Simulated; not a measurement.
# Sn4Pd4Sm4, a composed functional: a self-consistent calculation at fixed positions

Program: an electronic-structure code (development build), plane waves with its own PAW datasets. The cell is a known structure type with other elements put in, then strained and with its atoms displaced. It was generated, and needn't be a real material.

## Input

Lengths are in Å, energies in eV and positions fractional. Keys for the starting density, mixing and convergence are left out.

```yaml
crystal:
  lattice:
    - [7.890801, 0.041907, -0.118598]
    - [0.026147, 4.633506, -0.121071]
    - [-0.125565, -0.205447, 8.122325]
  atoms:
    - { symbol: Sn, position: [0.300492, 0.239899, 0.404533] }
    - { symbol: Sn, position: [0.196786, 0.758539, 0.914057] }
    - { symbol: Sn, position: [0.804205, 0.247944, 0.094271] }
    - { symbol: Sn, position: [0.699606, 0.744742, 0.59062] }
    - { symbol: Pd, position: [0.195193, 0.250329, 0.087036] }
    - { symbol: Pd, position: [0.303039, 0.747177, 0.592672] }
    - { symbol: Pd, position: [0.696648, 0.25347, 0.409937] }
    - { symbol: Pd, position: [0.800468, 0.739393, 0.910941] }
    - { symbol: Sm, position: [0.00063, 0.252905, 0.696811] }
    - { symbol: Sm, position: [0.504149, 0.750089, 0.203532] }
    - { symbol: Sm, position: [0.500941, 0.23912, 0.800848] }
    - { symbol: Sm, position: [0.994995, 0.750866, 0.303081] }
kpoints:
  mp_grid: { grid: [3, 4, 3], shift: [0.5, 0.0, 0.5] }
magnetization:
  spin_polarized: false
scf:
  occupations: { method: fermi_dirac }
  lower_state_search: standard
hamiltonian:
  pseudopotentials: { kind: paw }
  xc: { exchange: r2scan, correlation: pbe }
basis:
  ecutwfc: 500
```

## Result

- Free energy: -85113.0620 eV per cell, -7092.7552 eV per atom (its zero depends on the PAW datasets)
- Energy extrapolated to zero smearing: -85112.7151 eV per cell
- Valence electrons: 192
- k-points at the start of the run: 19
- Spin: not polarised

Electrons near each atom are the smooth valence density's integral over a sphere (radii in Å: Sn 1.40, Pd 1.40, Sm 1.40). The spheres may overlap, only waves up to 11 Å⁻¹ are summed, and the values aren't ionic charges.

| Atom | Electrons |
|---|---|
| Sn 1 | 12.33 |
| Sn 2 | 12.34 |
| Sn 3 | 12.35 |
| Sn 4 | 12.35 |
| Pd 5 | 17.32 |
| Pd 6 | 17.28 |
| Pd 7 | 17.32 |
| Pd 8 | 17.29 |
| Sm 9 | 13.62 |
| Sm 10 | 13.62 |
| Sm 11 | 13.61 |
| Sm 12 | 13.63 |

Long-wave Fourier components of the smooth valence density, as the integral over the cell of the density times exp(-iG·r), in electrons:

| h k l | d, Å | Re | Im |
|---|---|---|---|
| 0 0 1 | 8.111 | -0.14 | -0.60 |
| 1 0 0 | 7.888 | 0.38 | 0.97 |
| 1 0 -1 | 5.742 | 13.2 | -0.40 |
| 1 0 1 | 5.572 | 14.6 | -0.84 |
| 0 1 0 | 4.629 | 0.11 | 0.00 |
| 0 1 -1 | 4.112 | 10.9 | 0.15 |
| 0 0 2 | 4.056 | 5.45 | 0.24 |
| 1 1 0 | 4.009 | -1.68 | -2.67 |
| 1 -1 0 | 3.975 | -0.18 | -1.78 |
| 2 0 0 | 3.944 | -32.6 | -0.63 |
| 0 1 1 | 3.935 | -10.4 | -0.52 |
| 1 1 -1 | 3.682 | -13.1 | 0.14 |
| 1 0 -2 | 3.652 | 14.3 | 0.27 |
| 1 -1 1 | 3.611 | 12.5 | -1.41 |

This state isn't known to be the ground state. Spin polarisation was switched off, and a magnetic state may lie much lower.
